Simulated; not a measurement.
# PrZn, LDA with spin-orbit coupling: a self-consistent calculation at fixed positions

Program: an electronic-structure code (development build), plane waves with its own PAW datasets. The cell is a known structure type with other elements put in, at an estimated volume. It was generated, and needn't be a real material.

## Input

Lengths are in Å, energies in eV and positions fractional. Keys for the starting density, mixing and convergence are left out.

```yaml
crystal:
  lattice:
    - [3.70244195, 0.0, 0.0]
    - [0.0, 3.70244195, 0.0]
    - [0.0, 0.0, 3.70244195]
  atoms:
    - { symbol: Pr, position: [0.0, 0.0, 0.0], spin: 2, spin_axis: [-0.01986, 0.85903, -0.51153] }
    - { symbol: Zn, position: [0.5, 0.5, 0.5] }
kpoints:
  mp_grid: { grid: [5, 5, 5], shift: [0.5, 0.5, 0.5] }
magnetization:
  noncollinear: true
  spin_orbit: true
scf:
  occupations: { method: methfessel_paxton, width: 0.0476 }
hamiltonian:
  pseudopotentials: { kind: paw_fr }
  xc: lda
basis:
  ecutwfc: 420
```

## Result

- Free energy: -10004.7993 eV per cell, -5002.3996 eV per atom (its zero depends on the PAW datasets)
- Energy extrapolated to zero smearing: -10004.7998 eV per cell
- Valence electrons: 25
- k-points at the start of the run: 63
- Spin: spinor wavefunctions
- Total spin moment of the cell: about (0.0, 1.9, -1.9) μB

Electrons near each atom are the smooth valence density's integral over a sphere (radii in Å: Pr 1.40, Zn 1.40). The spheres may overlap, only waves up to 11 Å⁻¹ are summed, and the values aren't ionic charges. The spin moments are the program's own, under a smooth weight round each atom that overlaps its neighbours', so an atom can show some of a neighbour's spin and they needn't add up to the total.

| Atom | Electrons | Spin moment (x, y, z), μB |
|---|---|---|
| Pr 1 | 10.47 | 0.00, 1.44, -1.44 |
| Zn 2 | 11.26 | 0.00, 0.04, -0.04 |

Long-wave Fourier components of the smooth valence density, as its integral over the cell times exp(-iG·r), in electrons:

| h k l | d, Å | Re | Im |
|---|---|---|---|
| 0 0 1 | 3.702 | -2.17 | 0.00 |
| 0 1 0 | 3.702 | -2.17 | 0.00 |
| 1 0 0 | 3.702 | -2.17 | 0.00 |
| 0 1 1 | 2.618 | 12.3 | 0.00 |
| 0 1 -1 | 2.618 | 12.3 | 0.00 |
| 1 0 1 | 2.618 | 12.3 | 0.00 |
| 1 0 -1 | 2.618 | 12.3 | 0.00 |
| 1 1 0 | 2.618 | 12.3 | 0.00 |
| 1 -1 0 | 2.618 | 12.3 | 0.00 |
| 1 1 1 | 2.138 | -3.62 | 0.00 |
| 1 1 -1 | 2.138 | -3.62 | 0.00 |
| 1 -1 1 | 2.138 | -3.62 | 0.00 |
| 1 -1 -1 | 2.138 | -3.62 | 0.00 |
| 0 0 2 | 1.851 | 7.87 | 0.00 |

This state isn't known to be the ground state. An open f shell has many self-consistent states, and a run often ends in a higher one.
